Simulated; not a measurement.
# S4In4Tm4, PBE: a self-consistent calculation at fixed positions

Program: an electronic-structure code (development build), plane waves with its own PAW datasets. The cell is a known structure type with other elements put in, then strained and with its atoms displaced. It was generated, and needn't be a real material.

## Input

Lengths are in Å, energies in eV and positions fractional. Keys for the starting density, mixing and convergence are left out.

```yaml
crystal:
  lattice:
    - [7.83312, 0.06335, -0.223714]
    - [0.07532, 9.347389, 0.247645]
    - [-0.107656, 0.100231, 3.843785]
  atoms:
    - { symbol: S, position: [0.82575, 0.058027, 0.247287] }
    - { symbol: S, position: [0.160105, 0.963655, 0.745889] }
    - { symbol: S, position: [0.329321, 0.437793, 0.248217] }
    - { symbol: S, position: [0.673755, 0.543506, 0.741852] }
    - { symbol: In, position: [0.095439, 0.121006, 0.230169] }
    - { symbol: In, position: [0.87692, 0.890639, 0.720608] }
    - { symbol: In, position: [0.602285, 0.377046, 0.263873] }
    - { symbol: In, position: [0.376794, 0.64851, 0.751411] }
    - { symbol: Tm, position: [0.496517, 0.82591, 0.277145] }
    - { symbol: Tm, position: [0.491583, 0.181064, 0.714941] }
    - { symbol: Tm, position: [0.010466, 0.673067, 0.259393] }
    - { symbol: Tm, position: [0.990061, 0.319553, 0.775624] }
kpoints:
  mp_grid: { grid: [3, 2, 5], shift: [0.0, 0.5, 0.0] }
magnetization:
  spin_polarized: false
scf:
  occupations: { method: fermi_dirac }
  lower_state_search: "off"
hamiltonian:
  pseudopotentials: { kind: paw }
  xc: pbe
basis:
  ecutwfc: 420
```

## Result

- Free energy: -77644.8238 eV per cell, -6470.4020 eV per atom (its zero depends on the PAW datasets)
- Energy extrapolated to zero smearing: -77644.0952 eV per cell
- Valence electrons: 168
- k-points at the start of the run: 15
- Spin: not polarised

Electrons near each atom are the smooth valence density's integral over a sphere (radii in Å: S 1.32, In 1.40, Tm 1.40). The spheres may overlap, only waves up to 11 Å⁻¹ are summed, and the values aren't ionic charges.

| Atom | Electrons |
|---|---|
| S 1 | 5.61 |
| S 2 | 5.53 |
| S 3 | 5.48 |
| S 4 | 5.39 |
| In 5 | 12.03 |
| In 6 | 11.82 |
| In 7 | 11.95 |
| In 8 | 11.70 |
| Tm 9 | 20.97 |
| Tm 10 | 20.94 |
| Tm 11 | 20.86 |
| Tm 12 | 20.96 |

Long-wave Fourier components of the smooth valence density, as its integral over the cell times exp(-iG·r), in electrons:

| h k l | d, Å | Re | Im |
|---|---|---|---|
| 0 1 0 | 9.337 | 2.14 | -1.58 |
| 1 0 0 | 7.823 | 0.50 | -1.00 |
| 1 1 0 | 6.051 | -0.15 | -0.86 |
| 1 -1 0 | 5.943 | -6.35 | 2.02 |
| 0 2 0 | 4.668 | -33.4 | 0.07 |
| 1 2 0 | 4.042 | -14.0 | -0.89 |
| 1 -2 0 | 3.977 | 22.0 | 8.85 |
| 2 0 0 | 3.911 | 69.8 | 3.30 |
| 0 0 1 | 3.835 | -6.54 | -0.47 |
| 2 1 0 | 3.631 | -14.9 | -1.20 |
| 0 1 1 | 3.616 | 28.8 | -2.43 |
| 2 -1 0 | 3.584 | 16.5 | 6.22 |
| 1 0 -1 | 3.524 | 10.2 | -1.82 |
| 0 1 -1 | 3.483 | -35.4 | -5.25 |

This state isn't known to be the ground state.
